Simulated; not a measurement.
# Cr4S8CdPd, PBE: a self-consistent calculation at fixed positions

Program: an electronic-structure code (development build), plane waves with its own PAW datasets. The cell is a crystal's, with a point defect. It was generated, and needn't be a real material.

## Input

Lengths are in Å, energies in eV and positions fractional. Keys for the starting density, mixing and convergence are left out.

```yaml
crystal:
  lattice:
    - [-0.055925, 5.030225, 5.233596]
    - [5.016988, -0.000836, 5.178506]
    - [5.067838, 5.025986, -0.051686]
  atoms:
    - { symbol: Cr, position: [0.622016, 0.622878, 0.645215] }
    - { symbol: Cr, position: [0.115316, 0.636343, 0.622029] }
    - { symbol: Cr, position: [0.621257, 0.614916, 0.138731] }
    - { symbol: Cr, position: [0.623233, 0.130439, 0.627659] }
    - { symbol: S, position: [0.416572, 0.38285, 0.389643] }
    - { symbol: S, position: [0.421822, 0.860479, 0.845684] }
    - { symbol: S, position: [0.379793, 0.393466, 0.832337] }
    - { symbol: S, position: [0.891171, 0.409169, 0.852958] }
    - { symbol: S, position: [0.817503, 0.393745, 0.386084] }
    - { symbol: S, position: [0.880232, 0.859947, 0.850918] }
    - { symbol: S, position: [0.415996, 0.818761, 0.384642] }
    - { symbol: S, position: [0.862754, 0.854957, 0.406255] }
    - { symbol: Cd, position: [0.994926, 0.016804, 0.03122] }
    - { symbol: Pd, position: [0.238892, 0.270793, 0.27043] }
kpoints:
  mp_grid: { grid: [3, 3, 3], shift: [0.0, 0.5, 0.5] }
magnetization:
  spin_polarized: false
scf:
  occupations: { method: fermi_dirac }
  lower_state_search: "off"
hamiltonian:
  pseudopotentials: { kind: paw }
  xc: pbe
total_charge: 1
basis:
  ecutwfc: 420
```

## Result

- Free energy: -35967.1774 eV per cell, -2569.0841 eV per atom (its zero depends on the PAW datasets)
- Energy extrapolated to zero smearing: -35966.7764 eV per cell
- Valence electrons: 141
- k-points at the start of the run: 14
- Spin: not polarised

Electrons near each atom are the smooth valence density's integral over a sphere (radii in Å: Cr 1.40, S 1.32, Cd 1.40, Pd 1.40). The spheres may overlap, only waves up to 11 Å⁻¹ are summed, and the values aren't ionic charges.

| Atom | Electrons |
|---|---|
| Cr 1 | 13.42 |
| Cr 2 | 13.40 |
| Cr 3 | 13.48 |
| Cr 4 | 13.42 |
| S 5 | 5.44 |
| S 6 | 5.38 |
| S 7 | 5.28 |
| S 8 | 5.43 |
| S 9 | 5.37 |
| S 10 | 5.30 |
| S 11 | 5.30 |
| S 12 | 5.45 |
| Cd 13 | 18.93 |
| Pd 14 | 17.03 |

Long-wave Fourier components of the smooth valence density, as its integral over the cell times exp(-iG·r), in electrons:

| h k l | d, Å | Re | Im |
|---|---|---|---|
| 1 0 0 | 5.941 | -2.33 | 6.25 |
| 0 0 1 | 5.935 | -5.85 | 2.35 |
| 0 1 0 | 5.859 | -6.27 | 3.26 |
| 1 1 1 | 5.857 | -0.89 | -10.8 |
| 1 1 0 | 5.231 | 3.64 | -0.16 |
| 0 1 1 | 5.070 | 0.88 | -1.23 |
| 1 0 1 | 5.029 | 3.62 | -2.03 |
| 1 0 -1 | 3.679 | 28.3 | 3.71 |
| 2 1 1 | 3.626 | 28.8 | -5.39 |
| 0 1 -1 | 3.624 | 28.8 | -0.07 |
| 1 2 1 | 3.603 | 27.3 | -6.59 |
| 1 -1 0 | 3.572 | 28.7 | 2.69 |
| 1 1 2 | 3.568 | 26.8 | -7.43 |
| 2 1 0 | 3.153 | 24.7 | 26.7 |

This state isn't known to be the ground state.
